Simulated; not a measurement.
# In3Er, PBE +U: a self-consistent calculation at fixed positions

Program: an electronic-structure code (development build), plane waves with its own PAW datasets. The cell is strained, with displaced atoms. It was generated, and needn't be a real material.

## Input

Lengths are in Å, energies in eV and positions fractional. Keys for the starting density, mixing and convergence are left out.

```yaml
crystal:
  lattice:
    - [4.573471, -0.023781, -0.019018]
    - [-0.023781, 4.517719, 0.003003]
    - [-0.019018, 0.003003, 4.53647]
  atoms:
    - { symbol: In, position: [0.022573, 0.520928, 0.5] }
    - { symbol: In, position: [0.514336, 0.003764, 0.492591] }
    - { symbol: In, position: [0.526873, 0.494424, 0.00946] }
    - { symbol: Er, position: [0.000704, 0.009285, 0.993824], spin: 3.0 }
kpoints:
  mp_grid: { grid: [4, 4, 4], shift: [0.0, 0.0, 0.5] }
magnetization:
  spin_polarized: true
scf:
  occupations: { method: fermi_dirac }
hamiltonian:
  pseudopotentials: { kind: paw }
  xc: pbe
  hubbard:
    projectors: all-electron-ortho-atomic
    sites: [{ species: Er, l: f, u_eff: 6.92 }]
basis:
  ecutwfc: 420
```

## Result

- Free energy: -28881.4150 eV per cell, -7220.3537 eV per atom (its zero depends on the PAW datasets)
- Energy extrapolated to zero smearing: -28881.3810 eV per cell
- Valence electrons: 61
- k-points at the start of the run: 32
- Spin: collinear
- Total spin moment of the cell: about 3.0 μB

Electrons near each atom are the smooth valence density's integral over a sphere (radii in Å: In 1.40, Er 1.40). The spheres may overlap, only waves up to 11 Å⁻¹ are summed, and the values aren't ionic charges. The spin moments are the program's own, from other spheres that don't overlap.

| Atom | Electrons | Spin moment, μB |
|---|---|---|
| In 1 | 11.54 | -0.01 |
| In 2 | 11.53 | -0.01 |
| In 3 | 11.53 | -0.01 |
| Er 4 | 19.87 | 3.04 |

Eigenvalues of the Hubbard occupation matrices (spin up; spin down):

- Er 4 4f: 1.00 1.00 1.00 1.00 1.00 1.00 1.00; 0.00 0.01 0.01 1.00 1.00 1.00 1.00

Long-wave Fourier components of the smooth valence density, as its integral over the cell times exp(-iG·r), in electrons:

| h k l | d, Å | Re | Im |
|---|---|---|---|
| 1 0 0 | 4.573 | 7.87 | 1.10 |
| 0 0 1 | 4.536 | 7.75 | -0.36 |
| 0 1 0 | 4.518 | 7.82 | -0.31 |
| 1 0 -1 | 3.234 | 6.95 | 0.28 |
| 1 -1 0 | 3.231 | 6.73 | -0.20 |
| 1 0 1 | 3.207 | 7.16 | 3.12 |
| 0 1 1 | 3.203 | 6.81 | -1.33 |
| 0 1 -1 | 3.199 | 6.80 | -2.68 |
| 1 1 0 | 3.197 | 7.11 | 1.08 |
| 1 -1 -1 | 2.640 | 32.9 | -1.58 |
| 1 -1 1 | 2.623 | 32.5 | -0.73 |
| 1 1 -1 | 2.619 | 32.4 | -4.64 |
| 1 1 1 | 2.607 | 32.2 | -3.79 |
| 2 0 0 | 2.287 | 27.9 | -4.58 |

This state isn't known to be the ground state. An open f shell has many self-consistent states, and a run often ends in a higher one.
